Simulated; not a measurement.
# ILaS2, a composed functional: a self-consistent calculation at fixed positions

Program: an electronic-structure code (development build), plane waves with its own PAW datasets. The cell is a known structure type with other elements put in, then strained and with its atoms displaced. It was generated, and needn't be a real material.

## Input

Lengths are in Å, energies in eV and positions fractional. Keys for the starting density, mixing and convergence are left out.

```yaml
crystal:
  lattice:
    - [2.081186, 3.647252, 0.023963]
    - [-2.205734, 3.71916, 0.004429]
    - [0.076517, -2.426098, 7.481418]
  atoms:
    - { symbol: I, position: [0.006513, 0.935777, 0.983562] }
    - { symbol: La, position: [0.473775, 0.524492, 0.496531] }
    - { symbol: S, position: [0.24283, 0.231265, 0.722594] }
    - { symbol: S, position: [0.767574, 0.775668, 0.271279] }
kpoints:
  mp_grid: { grid: [5, 5, 3], shift: [0.0, 0.5, 0.0] }
magnetization:
  spin_polarized: false
scf:
  occupations: { method: fermi_dirac }
  lower_state_search: "off"
hamiltonian:
  pseudopotentials: { kind: paw }
  xc: { exchange: { rpw86: 0.9, rpbe: 0.1 }, correlation: pbesol }
basis:
  ecutwfc: 420
```

## Result

- Free energy: -15723.6921 eV per cell, -3930.9230 eV per atom (its zero depends on the PAW datasets)
- Energy extrapolated to zero smearing: -15723.5740 eV per cell
- Valence electrons: 40
- k-points at the start of the run: 38
- Spin: not polarised

Electrons near each atom are the smooth valence density's integral over a sphere (radii in Å: I 1.40, La 1.40, S 1.32). The spheres may overlap, only waves up to 11 Å⁻¹ are summed, and the values aren't ionic charges.

| Atom | Electrons |
|---|---|
| I 1 | 14.92 |
| La 2 | 8.13 |
| S 3 | 5.24 |
| S 4 | 5.23 |

Long-wave Fourier components of the smooth valence density, as its integral over the cell times exp(-iG·r), in electrons:

| h k l | d, Å | Re | Im |
|---|---|---|---|
| 0 0 1 | 7.490 | 4.77 | 1.34 |
| 0 0 2 | 3.745 | 10.3 | 2.41 |
| 0 1 0 | 3.705 | 6.55 | 5.41 |
| 1 1 -1 | 3.628 | 5.57 | 3.04 |
| 1 0 0 | 3.610 | 7.00 | -1.35 |
| 0 1 -1 | 3.569 | 9.16 | 2.76 |
| 1 1 0 | 3.507 | 9.10 | 4.43 |
| 1 0 -1 | 3.459 | 9.44 | -0.54 |
| 0 1 1 | 3.118 | 18.7 | 4.49 |
| 1 0 1 | 3.078 | 19.7 | 1.33 |
| 1 1 -2 | 3.068 | 19.9 | 0.95 |
| 0 1 -2 | 2.889 | 6.86 | 2.58 |
| 1 1 1 | 2.859 | 6.81 | 4.12 |
| 1 0 -2 | 2.817 | 6.88 | -2.88 |

This state isn't known to be the ground state.
